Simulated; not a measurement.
# NbCl, B3LYP: a self-consistent calculation at fixed positions

Program: an electronic-structure code (development build), plane waves with its own PAW datasets. The cell is a known structure type with other elements put in, at an estimated volume. It was generated, and needn't be a real material.

## Input

Lengths are in Å, energies in eV and positions fractional. Keys for the starting density, mixing and convergence are left out.

```yaml
crystal:
  lattice:
    - [0.0, 2.755008, 2.755008]
    - [2.755008, 0.0, 2.755008]
    - [2.755008, 2.755008, 0.0]
  atoms:
    - { symbol: Nb, position: [0.0, 0.0, 0.0] }
    - { symbol: Cl, position: [0.5, 0.5, 0.5] }
kpoints:
  mp_grid: { grid: [3, 3, 3], shift: [0, 0, 0] }
magnetization:
  spin_polarized: false
scf:
  occupations: { method: fermi_dirac }
hamiltonian:
  pseudopotentials: { kind: paw }
  xc: b3lyp
basis:
  ecutwfc: 420
```

## Result

The hybrid ran on the mesh above. Its free energy and density were then corrected to a 6×6×6 mesh, by adding the change that a BLYP run showed between the two meshes.

- Free energy: -5646.3271 eV per cell, -2823.1635 eV per atom (its zero depends on the PAW datasets)
- Valence electrons: 20
- k-points at the start of the run: 4
- Spin: not polarised

Electrons near each atom are the smooth valence density's integral over a sphere (radii in Å: Nb 1.40, Cl 1.28). The spheres may overlap, only waves up to 11 Å⁻¹ are summed, and the values aren't ionic charges.

| Atom | Electrons |
|---|---|
| Nb 1 | 11.10 |
| Cl 2 | 6.34 |

Long-wave Fourier components of the smooth valence density, as its integral over the cell times exp(-iG·r), in electrons:

| h k l | d, Å | Re | Im |
|---|---|---|---|
| 0 0 1 | 3.181 | 3.48 | 0.00 |
| 0 1 0 | 3.181 | 3.48 | 0.00 |
| 1 0 0 | 3.181 | 3.48 | 0.00 |
| 1 1 1 | 3.181 | 3.48 | 0.00 |
| 0 1 1 | 2.755 | 9.16 | 0.00 |
| 1 0 1 | 2.755 | 9.16 | 0.00 |
| 1 1 0 | 2.755 | 9.16 | 0.00 |
| 0 1 -1 | 1.948 | 4.87 | 0.00 |
| 1 0 -1 | 1.948 | 4.87 | 0.00 |
| 1 1 2 | 1.948 | 4.87 | 0.00 |
| 1 2 1 | 1.948 | 4.87 | 0.00 |
| 1 -1 0 | 1.948 | 4.87 | 0.00 |
| 2 1 1 | 1.948 | 4.87 | 0.00 |
| 0 1 2 | 1.661 | 1.89 | 0.00 |

This state isn't known to be the ground state.
